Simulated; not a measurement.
# Nd2Sn6Cr2, r2SCAN: a self-consistent calculation at fixed positions

Program: an electronic-structure code (development build), plane waves with its own PAW datasets. The cell is a known structure type with other elements put in, at an estimated volume. It was generated, and needn't be a real material.

## Input

Lengths are in Å, energies in eV and positions fractional. Keys for the starting density, mixing and convergence are left out.

```yaml
crystal:
  lattice:
    - [6.634385, 0.0, 0.0]
    - [-3.317192, 5.745548, 0.0]
    - [0.0, 0.0, 6.163316]
  atoms:
    - { symbol: Nd, position: [0.3333, 0.6667, 0.75] }
    - { symbol: Nd, position: [0.6666, 0.3333, 0.25] }
    - { symbol: Sn, position: [0.19322, 0.3864, 0.25] }
    - { symbol: Sn, position: [0.80682, 0.19322, 0.75] }
    - { symbol: Sn, position: [0.6136, 0.80682, 0.25] }
    - { symbol: Sn, position: [0.80678, 0.6136, 0.75] }
    - { symbol: Sn, position: [0.19318, 0.80678, 0.25] }
    - { symbol: Sn, position: [0.3864, 0.19318, 0.75] }
    - { symbol: Cr, position: [0.0, 0.0, 0.0] }
    - { symbol: Cr, position: [0.0, 0.0, 0.5] }
kpoints:
  mp_grid: { grid: [3, 3, 3], shift: [0.0, 0.0, 0.0] }
magnetization:
  spin_polarized: false
scf:
  occupations: { method: fermi_dirac }
  lower_state_search: standard
hamiltonian:
  pseudopotentials: { kind: paw }
  xc: r2scan
basis:
  ecutwfc: 500
```

## Result

- Free energy: -57682.8931 eV per cell, -5768.2893 eV per atom (its zero depends on the PAW datasets)
- Energy extrapolated to zero smearing: -57682.4162 eV per cell
- Valence electrons: 140
- k-points at the start of the run: 10
- Spin: not polarised

Electrons near each atom are the smooth valence density's integral over a sphere (radii in Å: Nd 1.40, Sn 1.40, Cr 1.40). The spheres may overlap, only waves up to 11 Å⁻¹ are summed, and the values aren't ionic charges.

| Atom | Electrons |
|---|---|
| Nd 1 | 11.51 |
| Nd 2 | 11.51 |
| Sn 3 | 12.43 |
| Sn 4 | 12.43 |
| Sn 5 | 12.43 |
| Sn 6 | 12.43 |
| Sn 7 | 12.43 |
| Sn 8 | 12.43 |
| Cr 9 | 13.30 |
| Cr 10 | 13.30 |

Long-wave Fourier components of the smooth valence density, as its integral over the cell times exp(-iG·r), in electrons:

| h k l | d, Å | Re | Im |
|---|---|---|---|
| 0 1 0 | 5.745 | 12.5 | 0.00 |
| 1 0 0 | 5.745 | 12.5 | 0.00 |
| 1 -1 0 | 5.745 | 12.5 | 0.00 |
| 0 1 1 | 4.203 | 9.45 | 0.00 |
| 0 1 -1 | 4.203 | -9.45 | 0.00 |
| 1 0 1 | 4.203 | -9.45 | 0.01 |
| 1 0 -1 | 4.203 | 9.45 | -0.01 |
| 1 -1 1 | 4.203 | 9.46 | -0.01 |
| 1 -1 -1 | 4.203 | -9.46 | 0.01 |
| 1 1 0 | 3.317 | 21.1 | 0.00 |
| 1 -2 0 | 3.317 | 21.1 | 0.00 |
| 2 -1 0 | 3.317 | 21.1 | 0.01 |
| 0 0 2 | 3.082 | -44.4 | 0.00 |
| 0 2 0 | 2.873 | -9.42 | 0.00 |

This state isn't known to be the ground state.
